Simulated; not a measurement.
# YRu2Ge2, a composed functional: a self-consistent calculation at fixed positions

Program: an electronic-structure code (development build), plane waves with its own PAW datasets. The cell is a known structure type with other elements put in, at an estimated volume. It was generated, and needn't be a real material.

## Input

Lengths are in Å, energies in eV and positions fractional. Keys for the starting density, mixing and convergence are left out.

```yaml
crystal:
  lattice:
    - [0.0, 4.100244, 0.0]
    - [4.100244, 0.0, 0.0]
    - [2.050122, 2.050122, -5.01394]
  atoms:
    - { symbol: "Y", position: [0.0, 0.0, 0.0] }
    - { symbol: Ru, position: [0.75, 0.25, 0.5] }
    - { symbol: Ru, position: [0.25, 0.75, 0.5] }
    - { symbol: Ge, position: [0.375, 0.375, 0.25] }
    - { symbol: Ge, position: [0.625, 0.625, 0.75] }
kpoints:
  mp_grid: { grid: [5, 5, 4], shift: [0.5, 0.5, 0.0] }
magnetization:
  spin_polarized: false
scf:
  occupations: { method: cold, width: 0.1091 }
  lower_state_search: "off"
hamiltonian:
  pseudopotentials: { kind: paw }
  xc: { exchange: { b88: 0.41, rpw86: 0.59 }, correlation: lyp }
basis:
  ecutwfc: 420
```

## Result

- Free energy: -24329.0200 eV per cell, -4865.8040 eV per atom (its zero depends on the PAW datasets)
- Energy extrapolated to zero smearing: -24329.0197 eV per cell
- Valence electrons: 71
- k-points at the start of the run: 33
- Spin: not polarised

Electrons near each atom are the smooth valence density's integral over a sphere (radii in Å: Y 1.40, Ru 1.40, Ge 1.40). The spheres may overlap, only waves up to 11 Å⁻¹ are summed, and the values aren't ionic charges.

| Atom | Electrons |
|---|---|
| Y 1 | 8.93 |
| Ru 2 | 15.50 |
| Ru 3 | 15.50 |
| Ge 4 | 13.68 |
| Ge 5 | 13.68 |

Long-wave Fourier components of the smooth valence density, as its integral over the cell times exp(-iG·r), in electrons:

| h k l | d, Å | Re | Im |
|---|---|---|---|
| 0 0 1 | 5.014 | -18.5 | 0.00 |
| 0 1 0 | 3.795 | -8.80 | 0.00 |
| 0 1 1 | 3.795 | -8.80 | 0.00 |
| 1 0 0 | 3.795 | -8.80 | 0.00 |
| 1 0 1 | 3.795 | -8.80 | 0.00 |
| 1 1 1 | 2.899 | 5.25 | 0.00 |
| 1 -1 0 | 2.899 | 5.27 | 0.00 |
| 0 1 2 | 2.591 | 16.9 | 0.00 |
| 0 1 -1 | 2.591 | 16.9 | 0.00 |
| 1 0 2 | 2.591 | 16.9 | 0.00 |
| 1 0 -1 | 2.591 | 16.9 | 0.00 |
| 1 1 0 | 2.510 | 20.2 | 0.00 |
| 1 1 2 | 2.510 | 20.2 | 0.00 |
| 1 -1 1 | 2.510 | 20.2 | 0.00 |

This state isn't known to be the ground state.
